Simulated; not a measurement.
# Zn2P2Ca, PBEsol with spin-orbit coupling: a self-consistent calculation at fixed positions

Program: an electronic-structure code (development build), plane waves with its own PAW datasets. The cell is strained, with displaced atoms. It was generated, and needn't be a real material.

## Input

Lengths are in Å, energies in eV and positions fractional. Keys for the starting density, mixing and convergence are left out.

```yaml
crystal:
  lattice:
    - [2.050289, 3.3988, -0.004128]
    - [-2.033442, 3.389073, -0.090122]
    - [0.145581, -0.092121, 6.981249]
  atoms:
    - { symbol: Zn, position: [0.344106, 0.309983, 0.627824] }
    - { symbol: Zn, position: [0.655398, 0.600815, 0.397971] }
    - { symbol: P, position: [0.336488, 0.335994, 0.297423] }
    - { symbol: P, position: [0.612487, 0.727534, 0.739533] }
    - { symbol: Ca, position: [0.860106, 0.168277, 0.018621] }
kpoints:
  mp_grid: { grid: [5, 5, 3], shift: [0.5, 0.0, 0.5] }
magnetization:
  noncollinear: true
  spin_orbit: true
scf:
  occupations: { method: fermi_dirac }
hamiltonian:
  pseudopotentials: { kind: paw_fr }
  xc: pbesol
basis:
  ecutwfc: 420
```

## Result

- Free energy: -9838.2217 eV per cell, -1967.6443 eV per atom (its zero depends on the PAW datasets)
- Energy extrapolated to zero smearing: -9838.2213 eV per cell
- Valence electrons: 44
- k-points at the start of the run: 38
- Spin: spinor wavefunctions, with every site's spin moment under 0.01 μB

Electrons near each atom are the smooth valence density's integral over a sphere (radii in Å: Zn 1.40, P 1.39, Ca 1.40). The spheres may overlap, only waves up to 11 Å⁻¹ are summed, and the values aren't ionic charges.

| Atom | Electrons |
|---|---|
| Zn 1 | 11.59 |
| Zn 2 | 11.66 |
| P 3 | 4.86 |
| P 4 | 4.70 |
| Ca 5 | 8.48 |

Long-wave Fourier components of the smooth valence density, as its integral over the cell times exp(-iG·r), in electrons:

| h k l | d, Å | Re | Im |
|---|---|---|---|
| 0 0 1 | 6.975 | -9.46 | 0.52 |
| 1 0 0 | 3.506 | -9.30 | 4.35 |
| 0 1 0 | 3.489 | -9.15 | -8.23 |
| 0 0 2 | 3.487 | 3.86 | -0.77 |
| 1 1 0 | 3.393 | -1.67 | -2.54 |
| 0 1 -1 | 3.184 | 6.49 | -5.51 |
| 1 0 1 | 3.161 | 18.3 | 2.67 |
| 1 0 -1 | 3.105 | 4.16 | 5.56 |
| 1 1 -1 | 3.084 | 16.5 | 4.64 |
| 0 1 1 | 3.059 | 15.4 | -0.94 |
| 1 1 1 | 3.019 | 2.33 | -3.53 |
| 0 1 -2 | 2.530 | 13.0 | 1.16 |
| 1 0 2 | 2.500 | -7.60 | 4.88 |
| 1 1 -2 | 2.466 | -7.02 | -5.79 |

This state isn't known to be the ground state.
